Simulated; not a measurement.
# BrBi2ErO4, r2SCAN: a self-consistent calculation at fixed positions

Program: an electronic-structure code (development build), plane waves with its own PAW datasets. The cell is a known structure type with other elements put in, at an estimated volume. It was generated, and needn't be a real material.

## Input

Lengths are in Å, energies in eV and positions fractional. Keys for the starting density, mixing and convergence are left out.

```yaml
crystal:
  lattice:
    - [3.817995, 0.0, 0.0]
    - [0.0, 3.817995, 0.0]
    - [0.0, 0.0, 8.983229]
  atoms:
    - { symbol: Br, position: [0.0, 0.0, 0.5] }
    - { symbol: Bi, position: [0.5, 0.5, 0.7257] }
    - { symbol: Bi, position: [0.5, 0.5, 0.2743] }
    - { symbol: Er, position: [0.0, 0.0, 0.0], spin: 3.0 }
    - { symbol: O, position: [0.5, 0.0, 0.847] }
    - { symbol: O, position: [0.0, 0.5, 0.847] }
    - { symbol: O, position: [0.5, 0.0, 0.153] }
    - { symbol: O, position: [0.0, 0.5, 0.153] }
kpoints:
  mp_grid: { grid: [5, 5, 2], shift: [0.0, 0.0, 0.0] }
magnetization:
  spin_polarized: true
  magnetic_field: -6.3
scf:
  occupations: { method: methfessel_paxton, width: 0.073 }
hamiltonian:
  pseudopotentials: { kind: paw }
  xc: r2scan
basis:
  ecutwfc: 500
```

## Result

- Free energy: -41995.6447 eV per cell, -5249.4556 eV per atom (its zero depends on the PAW datasets)
- Energy extrapolated to zero smearing: -41995.6447 eV per cell
- Valence electrons: 83
- k-points at the start of the run: 26 (the crystal's symmetry wasn't imposed)
- Spin: collinear
- Total spin moment of the cell: about -3.0 μB

Electrons near each atom are the smooth valence density's integral over a sphere (radii in Å: Br 1.40, Bi 1.40, Er 1.40, O 0.95). The spheres may overlap, only waves up to 11 Å⁻¹ are summed, and the values aren't ionic charges. The spin moments are the program's own, from other spheres that don't overlap.

| Atom | Electrons | Spin moment, μB |
|---|---|---|
| Br 1 | 6.14 | 0.00 |
| Bi 2 | 12.79 | 0.00 |
| Bi 3 | 12.79 | 0.00 |
| Er 4 | 19.91 | -2.95 |
| O 5 | 5.77 | -0.01 |
| O 6 | 5.77 | -0.01 |
| O 7 | 5.77 | -0.01 |
| O 8 | 5.77 | -0.01 |

Long-wave Fourier components of the smooth valence density, as its integral over the cell times exp(-iG·r), in electrons:

| h k l | d, Å | Re | Im |
|---|---|---|---|
| 0 0 1 | 8.983 | 23.5 | 0.00 |
| 0 0 2 | 4.492 | -5.50 | 0.00 |
| 0 1 0 | 3.818 | 1.32 | 0.00 |
| 1 0 0 | 3.818 | 1.32 | 0.00 |
| 0 1 1 | 3.514 | 15.0 | 0.00 |
| 0 1 -1 | 3.514 | 15.0 | 0.00 |
| 1 0 1 | 3.514 | 15.0 | 0.00 |
| 1 0 -1 | 3.514 | 15.0 | 0.00 |
| 0 0 3 | 2.994 | 0.92 | 0.00 |
| 0 1 2 | 2.909 | 31.3 | 0.00 |
| 0 1 -2 | 2.909 | 31.3 | 0.00 |
| 1 0 2 | 2.909 | 31.3 | 0.00 |
| 1 0 -2 | 2.909 | 31.3 | 0.00 |
| 1 1 0 | 2.700 | 12.7 | 0.00 |

This state isn't known to be the ground state. An open f shell has many self-consistent states, and a run often ends in a higher one.
